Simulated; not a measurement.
# Ti5Se8Tl, RPBE: a self-consistent calculation at fixed positions

Program: an electronic-structure code (development build), plane waves with its own PAW datasets. The cell is strained, with displaced atoms. It was generated, and needn't be a real material.

## Input

Lengths are in Å, energies in eV and positions fractional. Keys for the starting density, mixing and convergence are left out.

```yaml
crystal:
  lattice:
    - [0.076063, 3.653455, -0.070433]
    - [9.374546, -1.627485, -0.279209]
    - [2.525093, 0.220764, -9.485312]
  atoms:
    - { symbol: Ti, position: [0.197564, 0.329538, 0.500288] }
    - { symbol: Ti, position: [0.854098, 0.699346, 0.474807] }
    - { symbol: Ti, position: [0.760975, 0.574083, 0.852135] }
    - { symbol: Ti, position: [0.160595, 0.386724, 0.177565] }
    - { symbol: Se, position: [0.626448, 0.304842, 0.99368] }
    - { symbol: Se, position: [0.285442, 0.692684, 0.010082] }
    - { symbol: Se, position: [0.973029, 0.863564, 0.673365] }
    - { symbol: Se, position: [0.0836, 0.150411, 0.331135] }
    - { symbol: Ti, position: [0.452526, 0.981156, 0.497174] }
    - { symbol: Se, position: [0.280393, 0.524054, 0.661762] }
    - { symbol: Se, position: [0.761611, 0.471058, 0.361315] }
    - { symbol: Se, position: [0.579282, 0.184502, 0.681976] }
    - { symbol: Se, position: [0.32649, 0.816793, 0.318145] }
    - { symbol: Tl, position: [0.012911, 0.005876, 0.987156] }
kpoints:
  mp_grid: { grid: [5, 2, 2], shift: [0.0, 0.0, 0.0] }
magnetization:
  spin_polarized: false
scf:
  occupations: { method: fermi_dirac }
  lower_state_search: "off"
hamiltonian:
  pseudopotentials: { kind: paw }
  xc: rpbe
basis:
  ecutwfc: 420
```

## Result

- Free energy: -67792.5350 eV per cell, -4842.3239 eV per atom (its zero depends on the PAW datasets)
- Energy extrapolated to zero smearing: -67792.3199 eV per cell
- Valence electrons: 201
- k-points at the start of the run: 12
- Spin: not polarised

Electrons near each atom are the smooth valence density's integral over a sphere (radii in Å: Ti 1.40, Se 1.40, Tl 1.40). The spheres may overlap, only waves up to 11 Å⁻¹ are summed, and the values aren't ionic charges.

| Atom | Electrons |
|---|---|
| Ti 1 | 10.96 |
| Ti 2 | 11.00 |
| Ti 3 | 10.60 |
| Ti 4 | 10.78 |
| Se 5 | 15.01 |
| Se 6 | 14.92 |
| Se 7 | 15.14 |
| Se 8 | 15.24 |
| Ti 9 | 10.89 |
| Se 10 | 15.09 |
| Se 11 | 15.28 |
| Se 12 | 14.98 |
| Se 13 | 15.24 |
| Tl 14 | 11.13 |

Long-wave Fourier components of the smooth valence density, as the integral over the cell of the density times exp(-iG·r), in electrons:

| h k l | d, Å | Re | Im |
|---|---|---|---|
| 0 0 1 | 9.391 | -24.5 | -0.89 |
| 0 1 0 | 9.012 | -13.6 | -2.03 |
| 0 1 1 | 7.706 | -13.9 | -0.76 |
| 0 1 -1 | 5.729 | -0.68 | -1.88 |
| 0 1 2 | 4.765 | -4.91 | 0.20 |
| 0 0 2 | 4.696 | 15.1 | 7.34 |
| 0 2 1 | 4.614 | 6.96 | 1.35 |
| 0 2 0 | 4.506 | -6.50 | 6.66 |
| 0 2 2 | 3.853 | 2.96 | 3.18 |
| 0 1 -2 | 3.745 | 5.35 | 5.30 |
| 0 2 -1 | 3.671 | -20.9 | -13.8 |
| 1 0 0 | 3.598 | 6.49 | -15.2 |
| 1 -1 0 | 3.556 | -4.58 | -15.2 |
| 1 0 1 | 3.469 | -19.1 | -4.92 |

This state isn't known to be the ground state.
